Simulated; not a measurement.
# Li2AuYb, PBEsol: a self-consistent calculation at fixed positions

Program: an electronic-structure code (development build), plane waves with its own PAW datasets. The cell is a known structure type with other elements put in, then strained and with its atoms displaced. It was generated, and needn't be a real material.

## Input

Lengths are in Å, energies in eV and positions fractional. Keys for the starting density, mixing and convergence are left out.

```yaml
crystal:
  lattice:
    - [-0.027295, 3.258788, 3.216526]
    - [3.229349, -0.030037, 3.219268]
    - [3.197972, 3.230153, 0.001341]
  atoms:
    - { symbol: Li, position: [0.202551, 0.274092, 0.315224] }
    - { symbol: Au, position: [0.737143, 0.709504, 0.796322] }
    - { symbol: Li, position: [0.496873, 0.45869, 0.485331] }
    - { symbol: Yb, position: [0.000179, 0.009247, 0.014742] }
kpoints:
  mp_grid: { grid: [5, 5, 5], shift: [0.5, 0.0, 0.5] }
magnetization:
  spin_polarized: false
scf:
  occupations: { method: fermi_dirac, width: 0.013 }
  lower_state_search: "off"
hamiltonian:
  pseudopotentials: { kind: paw }
  xc: pbesol
basis:
  ecutwfc: 420
```

## Result

- Free energy: -27090.3861 eV per cell, -6772.5965 eV per atom (its zero depends on the PAW datasets)
- Energy extrapolated to zero smearing: -27090.3846 eV per cell
- Valence electrons: 49
- k-points at the start of the run: 63
- Spin: not polarised

Electrons near each atom are the smooth valence density's integral over a sphere (radii in Å: Li 1.40, Au 1.40, Yb 1.40). The spheres may overlap, only waves up to 11 Å⁻¹ are summed, and the values aren't ionic charges.

| Atom | Electrons |
|---|---|
| Li 1 | 2.83 |
| Au 2 | 18.00 |
| Li 3 | 2.93 |
| Yb 4 | 22.27 |

Long-wave Fourier components of the smooth valence density, as its integral over the cell times exp(-iG·r), in electrons:

| h k l | d, Å | Re | Im |
|---|---|---|---|
| 0 1 0 | 3.759 | 12.5 | 9.73 |
| 1 0 0 | 3.755 | 15.8 | 11.7 |
| 1 1 1 | 3.713 | 17.3 | -15.3 |
| 0 0 1 | 3.711 | 19.3 | 9.36 |
| 1 0 1 | 3.259 | 4.94 | 1.46 |
| 0 1 1 | 3.227 | 4.74 | -0.43 |
| 1 1 0 | 3.217 | 5.38 | -4.84 |
| 1 -1 0 | 2.314 | 25.2 | -0.42 |
| 0 1 -1 | 2.290 | 23.9 | 5.57 |
| 2 1 1 | 2.289 | 25.0 | -0.36 |
| 1 2 1 | 2.280 | 24.1 | -0.01 |
| 1 0 -1 | 2.277 | 24.1 | 5.22 |
| 1 1 2 | 2.273 | 24.0 | -5.62 |
| 1 -1 1 | 1.972 | 13.4 | 4.38 |

This state isn't known to be the ground state.
